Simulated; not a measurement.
# Y2Ge2Ti2, PBE: a self-consistent calculation at fixed positions

Program: an electronic-structure code (development build), plane waves with its own PAW datasets. The cell is strained, with displaced atoms. It was generated, and needn't be a real material.

## Input

Lengths are in Å, energies in eV and positions fractional. Keys for the starting density, mixing and convergence are left out.

```yaml
crystal:
  lattice:
    - [4.029345, -0.018368, -0.00019]
    - [-0.018368, 4.038588, -0.021323]
    - [-0.000359, -0.040182, 7.57034]
  atoms:
    - { symbol: "Y", position: [0.245388, 0.262629, 0.661988] }
    - { symbol: "Y", position: [0.78357, 0.77259, 0.349622] }
    - { symbol: Ge, position: [0.2552, 0.245961, 0.242932] }
    - { symbol: Ge, position: [0.765251, 0.729482, 0.734494] }
    - { symbol: Ti, position: [0.736557, 0.256284, 0.031567] }
    - { symbol: Ti, position: [0.327912, 0.680125, 0.973818] }
kpoints:
  mp_grid: { grid: [5, 5, 3], shift: [0.0, 0.5, 0.0] }
magnetization:
  spin_polarized: false
scf:
  occupations: { method: fermi_dirac }
  lower_state_search: "off"
hamiltonian:
  pseudopotentials: { kind: paw }
  xc: pbe
basis:
  ecutwfc: 420
```

## Result

- Free energy: -21289.6774 eV per cell, -3548.2796 eV per atom (its zero depends on the PAW datasets)
- Energy extrapolated to zero smearing: -21289.5709 eV per cell
- Valence electrons: 74
- k-points at the start of the run: 38
- Spin: not polarised

Electrons near each atom are the smooth valence density's integral over a sphere (radii in Å: Y 1.40, Ge 1.40, Ti 1.40). The spheres may overlap, only waves up to 11 Å⁻¹ are summed, and the values aren't ionic charges.

| Atom | Electrons |
|---|---|
| Y 1 | 8.98 |
| Y 2 | 8.94 |
| Ge 3 | 13.20 |
| Ge 4 | 13.18 |
| Ti 5 | 11.02 |
| Ti 6 | 11.02 |

Long-wave Fourier components of the smooth valence density, as its integral over the cell times exp(-iG·r), in electrons:

| h k l | d, Å | Re | Im |
|---|---|---|---|
| 0 0 1 | 7.570 | 10.2 | -0.02 |
| 0 1 0 | 4.038 | -4.93 | -0.99 |
| 1 0 0 | 4.029 | -2.61 | 0.83 |
| 0 0 2 | 3.785 | -10.7 | -3.32 |
| 0 1 -1 | 3.579 | 9.68 | 0.74 |
| 1 0 -1 | 3.557 | 2.42 | -0.86 |
| 1 0 1 | 3.557 | -13.5 | -0.99 |
| 0 1 1 | 3.547 | -17.5 | -5.88 |
| 1 -1 0 | 2.865 | 17.5 | 2.24 |
| 1 1 0 | 2.839 | -14.4 | 1.65 |
| 0 1 -2 | 2.776 | 10.2 | 0.03 |
| 1 0 -2 | 2.759 | -1.50 | 1.59 |
| 1 0 2 | 2.759 | -7.50 | 1.25 |
| 0 1 2 | 2.747 | -14.3 | 0.79 |

This state isn't known to be the ground state.
